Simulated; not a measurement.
# N2Pd2I2, r2SCAN: a self-consistent calculation at fixed positions

Program: an electronic-structure code (development build), plane waves with its own PAW datasets. The cell is a known structure type with other elements put in, then strained and with its atoms displaced. It was generated, and needn't be a real material.

## Input

Lengths are in Å, energies in eV and positions fractional. Keys for the starting density, mixing and convergence are left out.

```yaml
crystal:
  lattice:
    - [3.902057, -0.043051, -0.068673]
    - [-0.038398, 3.360959, -0.035951]
    - [-0.156042, -0.09159, 9.015254]
  atoms:
    - { symbol: "N", position: [0.011152, 0.931089, 0.964317] }
    - { symbol: "N", position: [0.480275, 0.494758, 0.015287] }
    - { symbol: Pd, position: [0.977382, 0.444872, 0.085774] }
    - { symbol: Pd, position: [0.563752, 0.978164, 0.928232] }
    - { symbol: I, position: [0.976324, 0.992354, 0.31321] }
    - { symbol: I, position: [0.52587, 0.460241, 0.712484] }
kpoints:
  mp_grid: { grid: [5, 5, 2], shift: [0.0, 0.0, 0.5] }
magnetization:
  spin_polarized: false
scf:
  occupations: { method: fermi_dirac, width: 0.0368 }
  lower_state_search: "off"
hamiltonian:
  pseudopotentials: { kind: paw }
  xc: r2scan
basis:
  ecutwfc: 500
```

## Result

- Free energy: -29789.8494 eV per cell, -4964.9749 eV per atom (its zero depends on the PAW datasets)
- Energy extrapolated to zero smearing: -29789.8369 eV per cell
- Valence electrons: 80
- k-points at the start of the run: 25
- Spin: not polarised

Electrons near each atom are the smooth valence density's integral over a sphere (radii in Å: N 1.02, Pd 1.40, I 1.40). The spheres may overlap, only waves up to 11 Å⁻¹ are summed, and the values aren't ionic charges.

| Atom | Electrons |
|---|---|
| N 1 | 5.07 |
| N 2 | 5.06 |
| Pd 3 | 17.93 |
| Pd 4 | 18.61 |
| I 5 | 15.15 |
| I 6 | 15.19 |

Long-wave Fourier components of the smooth valence density, as its integral over the cell times exp(-iG·r), in electrons:

| h k l | d, Å | Re | Im |
|---|---|---|---|
| 0 0 1 | 9.009 | 29.4 | 0.06 |
| 0 0 2 | 4.505 | 2.70 | 3.04 |
| 1 0 0 | 3.900 | 1.05 | 10.2 |
| 1 0 -1 | 3.626 | -0.02 | 36.7 |
| 1 0 1 | 3.534 | -2.95 | -27.6 |
| 0 1 0 | 3.360 | 0.59 | -3.35 |
| 0 1 -1 | 3.170 | -0.95 | 7.38 |
| 0 1 1 | 3.126 | -1.22 | -7.89 |
| 0 0 3 | 3.003 | 23.7 | -3.09 |
| 1 0 -2 | 3.001 | 2.81 | 5.18 |
| 1 0 2 | 2.898 | -1.86 | -4.21 |
| 0 1 -2 | 2.721 | 9.07 | -27.6 |
| 0 1 2 | 2.666 | -3.42 | 31.0 |
| 1 -1 0 | 2.575 | 3.53 | 3.49 |

This state isn't known to be the ground state.
